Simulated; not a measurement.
# Rh2TmOs, PBE: a self-consistent calculation at fixed positions

Program: an electronic-structure code (development build), plane waves with its own PAW datasets. The cell is a known structure type with other elements put in, then strained and with its atoms displaced. It was generated, and needn't be a real material.

## Input

Lengths are in Å, energies in eV and positions fractional. Keys for the starting density, mixing and convergence are left out.

```yaml
crystal:
  lattice:
    - [0.190323, 3.06503, 3.077568]
    - [3.1957, 0.05367, 3.214222]
    - [3.090766, 3.09675, 0.158603]
  atoms:
    - { symbol: Rh, position: [0.234294, 0.264337, 0.254389] }
    - { symbol: Rh, position: [0.749686, 0.749356, 0.757835] }
    - { symbol: Tm, position: [0.005266, 0.996568, 0.005702] }
    - { symbol: Os, position: [0.514004, 0.485544, 0.49137] }
kpoints:
  mp_grid: { grid: [5, 5, 5], shift: [0.5, 0.0, 0.0] }
magnetization:
  spin_polarized: false
scf:
  occupations: { method: fermi_dirac }
  lower_state_search: "off"
hamiltonian:
  pseudopotentials: { kind: paw }
  xc: pbe
basis:
  ecutwfc: 420
```

## Result

- Free energy: -37100.0550 eV per cell, -9275.0138 eV per atom (its zero depends on the PAW datasets)
- Energy extrapolated to zero smearing: -37099.8449 eV per cell
- Valence electrons: 73
- k-points at the start of the run: 63
- Spin: not polarised

Electrons near each atom are the smooth valence density's integral over a sphere (radii in Å: Rh 1.40, Tm 1.40, Os 1.40). The spheres may overlap, only waves up to 11 Å⁻¹ are summed, and the values aren't ionic charges.

| Atom | Electrons |
|---|---|
| Rh 1 | 16.73 |
| Rh 2 | 16.71 |
| Tm 3 | 21.62 |
| Os 4 | 15.10 |

Long-wave Fourier components of the smooth valence density, as its integral over the cell times exp(-iG·r), in electrons:

| h k l | d, Å | Re | Im |
|---|---|---|---|
| 1 1 1 | 3.682 | 6.43 | -1.45 |
| 0 1 0 | 3.597 | 5.62 | -0.54 |
| 0 0 1 | 3.436 | 6.98 | -1.18 |
| 1 0 0 | 3.389 | 7.87 | 0.39 |
| 1 1 0 | 3.056 | 3.44 | -0.32 |
| 1 0 1 | 3.053 | 3.43 | -1.68 |
| 0 1 1 | 3.037 | 3.41 | 2.89 |
| 1 2 1 | 2.266 | 35.0 | -0.58 |
| 1 1 2 | 2.183 | 33.5 | -1.43 |
| 2 1 1 | 2.165 | 33.2 | -0.89 |
| 0 1 -1 | 2.154 | 33.0 | 0.85 |
| 1 -1 0 | 2.124 | 32.2 | -0.32 |
| 1 0 -1 | 2.057 | 31.0 | 0.51 |
| 2 2 1 | 1.900 | 6.51 | -0.94 |

This state isn't known to be the ground state.
